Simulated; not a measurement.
# Ca4H4Br4, r2SCAN: a self-consistent calculation at fixed positions

Program: an electronic-structure code (development build), plane waves with its own PAW datasets. The cell is strained, with displaced atoms. It was generated, and needn't be a real material.

## Input

Lengths are in Å, energies in eV and positions fractional. Keys for the starting density, mixing and convergence are left out.

```yaml
crystal:
  lattice:
    - [7.578382, -0.017578, 0.003223]
    - [-0.008789, 3.777752, -0.002269]
    - [0.003304, -0.004654, 7.745609]
  atoms:
    - { symbol: Ca, position: [0.998614, 0.454641, 0.118857] }
    - { symbol: Ca, position: [0.51583, 0.480545, 0.151019] }
    - { symbol: Ca, position: [0.239667, 0.96285, 0.849767] }
    - { symbol: Ca, position: [0.759985, 0.023478, 0.849207] }
    - { symbol: H, position: [0.00481, 0.006963, 0.004994] }
    - { symbol: H, position: [0.494096, 0.94087, 0.000998] }
    - { symbol: H, position: [0.23823, 0.49456, 0.984183] }
    - { symbol: H, position: [0.721495, 0.533602, 0.009328] }
    - { symbol: Br, position: [0.014336, 0.534433, 0.668145] }
    - { symbol: Br, position: [0.483912, 0.463455, 0.648592] }
    - { symbol: Br, position: [0.266212, 0.008717, 0.361184] }
    - { symbol: Br, position: [0.778787, 0.094019, 0.321429] }
kpoints:
  mp_grid: { grid: [3, 5, 3], shift: [0.0, 0.0, 0.0] }
magnetization:
  spin_polarized: false
scf:
  occupations: { method: gaussian, width: 0.1399 }
  lower_state_search: "off"
hamiltonian:
  pseudopotentials: { kind: paw }
  xc: r2scan
basis:
  ecutwfc: 500
```

## Result

- Free energy: -18538.1801 eV per cell, -1544.8483 eV per atom (its zero depends on the PAW datasets)
- Energy extrapolated to zero smearing: -18538.1801 eV per cell
- Valence electrons: 72
- k-points at the start of the run: 23
- Spin: not polarised

Electrons near each atom are the smooth valence density's integral over a sphere (radii in Å: Ca 1.40, H 0.66, Br 1.40). The spheres may overlap, only waves up to 11 Å⁻¹ are summed, and the values aren't ionic charges.

| Atom | Electrons |
|---|---|
| Ca 1 | 8.59 |
| Ca 2 | 8.51 |
| Ca 3 | 8.53 |
| Ca 4 | 8.42 |
| H 5 | 0.75 |
| H 6 | 0.70 |
| H 7 | 0.72 |
| H 8 | 0.73 |
| Br 9 | 6.17 |
| Br 10 | 6.13 |
| Br 11 | 6.12 |
| Br 12 | 6.19 |

Long-wave Fourier components of the smooth valence density, as its integral over the cell times exp(-iG·r), in electrons:

| h k l | d, Å | Re | Im |
|---|---|---|---|
| 0 0 1 | 7.746 | 12.6 | 1.16 |
| 1 0 0 | 7.578 | 1.49 | -0.46 |
| 1 0 1 | 5.419 | 4.58 | 3.82 |
| 1 0 -1 | 5.415 | -0.14 | 0.43 |
| 0 0 2 | 3.873 | -8.90 | -0.44 |
| 2 0 0 | 3.789 | 0.25 | 0.70 |
| 0 1 0 | 3.778 | -0.49 | -4.23 |
| 1 0 2 | 3.450 | 2.16 | -0.62 |
| 1 0 -2 | 3.447 | -0.17 | -2.52 |
| 2 0 1 | 3.405 | 1.68 | -9.59 |
| 2 0 -1 | 3.403 | 0.03 | 5.19 |
| 0 1 -1 | 3.397 | 3.54 | -7.27 |
| 0 1 1 | 3.394 | -4.90 | 7.51 |
| 1 -1 0 | 3.387 | -2.73 | -0.50 |

This state isn't known to be the ground state.
